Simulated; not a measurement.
# DyBr6LiS2, PBE: a self-consistent calculation at fixed positions

Program: an electronic-structure code (development build), plane waves with its own PAW datasets. The cell is a known structure type with other elements put in, at an estimated volume. It was generated, and needn't be a real material.

## Input

Lengths are in Å, energies in eV and positions fractional. Keys for the starting density, mixing and convergence are left out.

```yaml
crystal:
  lattice:
    - [0.0, 7.24432066, 0.0]
    - [7.24432066, 0.0, 0.0]
    - [3.62216033, 3.62216033, -5.19024256]
  atoms:
    - { symbol: Dy, position: [0.0, 0.0, 0.0], spin: 5.0 }
    - { symbol: Br, position: [0.2501, 0.2501, 0.4998] }
    - { symbol: Br, position: [0.7499, 0.7499, 0.5002] }
    - { symbol: Li, position: [0.5, 0.5, 0.0] }
    - { symbol: Br, position: [0.2507, 0.2507, 0.0] }
    - { symbol: Br, position: [0.2507, 0.7493, 0.0] }
    - { symbol: Br, position: [0.7493, 0.7493, 0.0] }
    - { symbol: Br, position: [0.7493, 0.2507, 0.0] }
    - { symbol: S, position: [0.75, 0.25, 0.5] }
    - { symbol: S, position: [0.25, 0.75, 0.5] }
kpoints:
  mp_grid: { grid: [3, 3, 4], shift: [0.0, 0.0, 0.0] }
magnetization:
  spin_polarized: true
scf:
  occupations: { method: fermi_dirac }
hamiltonian:
  pseudopotentials: { kind: paw }
  xc: pbe
basis:
  ecutwfc: 420
```

## Result

- Free energy: -29316.5119 eV per cell, -2931.6512 eV per atom (its zero depends on the PAW datasets)
- Energy extrapolated to zero smearing: -29316.3810 eV per cell
- Valence electrons: 77
- k-points at the start of the run: 14
- Spin: collinear
- Total spin moment of the cell: about 0.4 μB

Electrons near each atom are the smooth valence density's integral over a sphere (radii in Å: Dy 1.40, Br 1.40, Li 1.40, S 1.32). The spheres may overlap, only waves up to 11 Å⁻¹ are summed, and the values aren't ionic charges. The spin moments are the program's own, from other spheres that don't overlap.

| Atom | Electrons | Spin moment, μB |
|---|---|---|
| Dy 1 | 18.07 | 4.96 |
| Br 2 | 6.10 | -0.07 |
| Br 3 | 6.10 | -0.07 |
| Li 4 | 2.83 | 0.01 |
| Br 5 | 6.11 | -0.05 |
| Br 6 | 6.11 | -0.05 |
| Br 7 | 6.11 | -0.05 |
| Br 8 | 6.11 | -0.05 |
| S 9 | 4.63 | -1.99 |
| S 10 | 4.63 | -1.99 |

Long-wave Fourier components of the smooth valence density, as its integral over the cell times exp(-iG·r), in electrons:

| h k l | d, Å | Re | Im |
|---|---|---|---|
| 0 1 0 | 5.941 | 14.6 | 0.00 |
| 0 1 1 | 5.941 | 14.6 | 0.00 |
| 1 0 0 | 5.941 | 14.6 | 0.00 |
| 1 0 1 | 5.941 | 14.6 | 0.00 |
| 0 0 1 | 5.190 | 20.4 | 0.00 |
| 1 1 1 | 5.122 | 20.3 | 0.00 |
| 1 -1 0 | 5.122 | 20.3 | 0.00 |
| 1 1 0 | 3.646 | 14.9 | 0.00 |
| 1 1 2 | 3.646 | 14.9 | 0.00 |
| 1 -1 1 | 3.646 | 14.9 | 0.00 |
| 1 -1 -1 | 3.646 | 14.9 | 0.00 |
| 0 2 1 | 3.622 | 14.8 | 0.00 |
| 2 0 1 | 3.622 | 14.8 | 0.00 |
| 0 1 2 | 3.122 | 10.9 | 0.00 |

This state isn't known to be the ground state. An open f shell has many self-consistent states, and a run often ends in a higher one.
